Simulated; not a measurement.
# Al2F10Cu2, a composed functional: a self-consistent calculation at fixed positions

Program: an electronic-structure code (development build), plane waves with its own PAW datasets. The cell is a known structure type with other elements put in, at an estimated volume. It was generated, and needn't be a real material.

## Input

Lengths are in Å, energies in eV and positions fractional. Keys for the starting density, mixing and convergence are left out.

```yaml
crystal:
  lattice:
    - [-9.474639, 0.0, 0.0]
    - [0.0, 0.0, 3.555473]
    - [0.0, 4.891258, 1.777736]
  atoms:
    - { symbol: Al, position: [0.75, 0.818, 0.408] }
    - { symbol: Al, position: [0.25, 0.226, 0.592] }
    - { symbol: F, position: [0.885, 0.721, 0.658] }
    - { symbol: F, position: [0.115, 0.379, 0.342] }
    - { symbol: F, position: [0.615, 0.721, 0.658] }
    - { symbol: F, position: [0.385, 0.379, 0.342] }
    - { symbol: F, position: [0.75, 0.286, 0.392] }
    - { symbol: F, position: [0.25, 0.678, 0.608] }
    - { symbol: F, position: [0.888, 0.938, 0.124] }
    - { symbol: F, position: [0.112, 0.062, 0.876] }
    - { symbol: F, position: [0.612, 0.938, 0.124] }
    - { symbol: F, position: [0.388, 0.062, 0.876] }
    - { symbol: Cu, position: [0.0, 0.499, 0.0] }
    - { symbol: Cu, position: [0.5, 0.499, 0.0] }
kpoints:
  mp_grid: { grid: [2, 5, 4], shift: [0.5, 0.0, 0.0] }
magnetization:
  spin_polarized: false
scf:
  occupations: { method: fermi_dirac, width: 0.1291 }
  lower_state_search: "off"
hamiltonian:
  pseudopotentials: { kind: paw }
  xc: { exchange: { b88: 0.54, pbe: 0.46 }, correlation: pbe }
basis:
  ecutwfc: 420
```

## Result

- Free energy: -22436.2540 eV per cell, -1602.5896 eV per atom (its zero depends on the PAW datasets)
- Energy extrapolated to zero smearing: -22436.0135 eV per cell
- Valence electrons: 114
- k-points at the start of the run: 11
- Spin: not polarised

Electrons near each atom are the smooth valence density's integral over a sphere (radii in Å: Al 1.40, F 0.96, Cu 1.40). The spheres may overlap, only waves up to 11 Å⁻¹ are summed, and the values aren't ionic charges.

| Atom | Electrons |
|---|---|
| Al 1 | 4.80 |
| Al 2 | 4.80 |
| F 3 | 6.77 |
| F 4 | 6.77 |
| F 5 | 6.77 |
| F 6 | 6.77 |
| F 7 | 6.86 |
| F 8 | 6.86 |
| F 9 | 6.73 |
| F 10 | 6.73 |
| F 11 | 6.73 |
| F 12 | 6.73 |
| Cu 13 | 18.25 |
| Cu 14 | 18.25 |

Long-wave Fourier components of the smooth valence density, as its integral over the cell times exp(-iG·r), in electrons:

| h k l | d, Å | Re | Im |
|---|---|---|---|
| 0 0 1 | 4.891 | 25.2 | 0.00 |
| 2 0 0 | 4.737 | 25.2 | 0.00 |
| 1 0 1 | 4.346 | 6.43 | 0.00 |
| 1 0 -1 | 4.346 | -6.43 | 0.00 |
| 2 0 1 | 3.403 | 41.2 | 0.00 |
| 2 0 -1 | 3.403 | 41.2 | 0.00 |
| 0 1 0 | 3.342 | -22.6 | 2.72 |
| 0 1 1 | 3.342 | -22.6 | 2.72 |
| 1 1 0 | 3.151 | -8.32 | 5.47 |
| 1 1 1 | 3.151 | 8.31 | -5.47 |
| 1 -1 0 | 3.151 | 8.32 | 5.47 |
| 1 -1 -1 | 3.151 | -8.31 | -5.47 |
| 2 1 0 | 2.731 | -22.3 | 0.63 |
| 2 -1 0 | 2.731 | -22.3 | -0.63 |

This state isn't known to be the ground state.
